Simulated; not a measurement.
# CuSnBr6, PBE: a self-consistent calculation at fixed positions

Program: an electronic-structure code (development build), plane waves with its own PAW datasets. The cell is a known structure type with other elements put in, then strained and with its atoms displaced. It was generated, and needn't be a real material.

## Input

Lengths are in Å, energies in eV and positions fractional. Keys for the starting density, mixing and convergence are left out.

```yaml
crystal:
  lattice:
    - [3.26763, 5.795225, 0.057657]
    - [-3.507144, 5.933509, 0.173803]
    - [-3.530729, 2.142922, 6.295824]
  atoms:
    - { symbol: Cu, position: [0.543925, 0.977028, 0.499639] }
    - { symbol: Sn, position: [0.959058, 0.080884, 0.976822] }
    - { symbol: Br, position: [0.450543, 0.571594, 0.296414] }
    - { symbol: Br, position: [0.983167, 0.177541, 0.266632] }
    - { symbol: Br, position: [0.775312, 0.833302, 0.242338] }
    - { symbol: Br, position: [0.598074, 0.478103, 0.752926] }
    - { symbol: Br, position: [0.958253, 0.786784, 0.820823] }
    - { symbol: Br, position: [0.156561, 0.198885, 0.765575] }
kpoints:
  mp_grid: { grid: [4, 4, 3], shift: [0.0, 0.5, 0.0] }
magnetization:
  spin_polarized: false
scf:
  occupations: { method: fermi_dirac }
  lower_state_search: "off"
hamiltonian:
  pseudopotentials: { kind: paw }
  xc: pbe
basis:
  ecutwfc: 420
```

## Result

- Free energy: -29347.9452 eV per cell, -3668.4932 eV per atom (its zero depends on the PAW datasets)
- Energy extrapolated to zero smearing: -29347.8303 eV per cell
- Valence electrons: 75
- k-points at the start of the run: 24
- Spin: not polarised

Electrons near each atom are the smooth valence density's integral over a sphere (radii in Å: Cu 1.40, Sn 1.40, Br 1.40). The spheres may overlap, only waves up to 11 Å⁻¹ are summed, and the values aren't ionic charges.

| Atom | Electrons |
|---|---|
| Cu 1 | 17.81 |
| Sn 2 | 12.67 |
| Br 3 | 5.93 |
| Br 4 | 5.99 |
| Br 5 | 6.01 |
| Br 6 | 6.26 |
| Br 7 | 5.98 |
| Br 8 | 6.37 |

Long-wave Fourier components of the smooth valence density, as its integral over the cell times exp(-iG·r), in electrons:

| h k l | d, Å | Re | Im |
|---|---|---|---|
| 0 0 1 | 6.193 | -4.62 | 1.34 |
| 0 1 1 | 5.760 | -1.26 | -7.75 |
| 1 1 0 | 5.527 | -0.69 | -3.74 |
| 1 0 0 | 5.489 | -0.69 | 11.9 |
| 1 1 1 | 5.042 | 25.4 | -3.16 |
| 1 0 -1 | 4.917 | 26.1 | -4.57 |
| 0 1 0 | 4.913 | 24.1 | -1.33 |
| 0 1 2 | 3.753 | 24.0 | -0.18 |
| 1 0 1 | 3.600 | 28.7 | 1.43 |
| 1 1 -1 | 3.574 | 22.0 | -2.17 |
| 1 2 1 | 3.442 | 16.2 | -6.66 |
| 1 -1 -1 | 3.384 | 10.5 | -3.88 |
| 2 1 0 | 3.325 | 12.9 | -5.03 |
| 1 1 2 | 3.193 | -9.97 | 7.14 |

This state isn't known to be the ground state.
